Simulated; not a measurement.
# Pt2, PBE: a self-consistent calculation at fixed positions

Program: an electronic-structure code (development build), plane waves with its own PAW datasets. The cell is strained, with displaced atoms. It was generated, and needn't be a real material.

## Input

Lengths are in Å, energies in eV and positions fractional. Keys for the starting density, mixing and convergence are left out.

```yaml
crystal:
  lattice:
    - [-1.934691, -0.038934, 1.966709]
    - [1.943797, 0.01919, 1.975815]
    - [0.058124, 4.028208, -0.019745]
  atoms:
    - { symbol: Pt, position: [0.003648, 0.892398, 0.96199] }
    - { symbol: Pt, position: [0.598164, 0.37304, 0.556738] }
kpoints:
  mp_grid: { grid: [6, 6, 5], shift: [0.5, 0.0, 0.5] }
magnetization:
  spin_polarized: false
scf:
  occupations: { method: fermi_dirac }
  lower_state_search: "off"
hamiltonian:
  pseudopotentials: { kind: paw }
  xc: pbe
basis:
  ecutwfc: 420
```

## Result

- Free energy: -25044.7331 eV per cell, -12522.3666 eV per atom (its zero depends on the PAW datasets)
- Energy extrapolated to zero smearing: -25044.6839 eV per cell
- Valence electrons: 36
- k-points at the start of the run: 90
- Spin: not polarised

Electrons near each atom are the smooth valence density's integral over a sphere (radii in Å: Pt 1.40). The spheres may overlap, only waves up to 11 Å⁻¹ are summed, and the values aren't ionic charges.

| Atom | Electrons |
|---|---|
| Pt 1 | 17.31 |
| Pt 2 | 17.31 |

Long-wave Fourier components of the smooth valence density, as its integral over the cell times exp(-iG·r), in electrons:

| h k l | d, Å | Re | Im |
|---|---|---|---|
| 0 0 1 | 4.027 | 0.46 | 7.85 |
| 0 1 0 | 2.771 | 0.82 | -0.91 |
| 1 0 0 | 2.758 | 1.84 | 5.56 |
| 1 0 -1 | 2.305 | 15.3 | -4.09 |
| 0 1 1 | 2.298 | 12.0 | 9.66 |
| 0 1 -1 | 2.268 | 10.2 | 10.4 |
| 1 0 1 | 2.246 | 11.8 | -4.70 |
| 0 0 2 | 2.013 | 10.6 | -1.25 |
| 1 1 0 | 1.971 | 11.0 | 4.89 |
| 1 -1 0 | 1.939 | 5.56 | -9.84 |
| 1 1 -1 | 1.778 | 0.30 | -0.58 |
| 1 -1 -1 | 1.767 | 0.50 | 0.33 |
| 1 1 1 | 1.764 | -1.79 | 4.79 |
| 1 -1 1 | 1.727 | 5.25 | 2.57 |

This state isn't known to be the ground state.
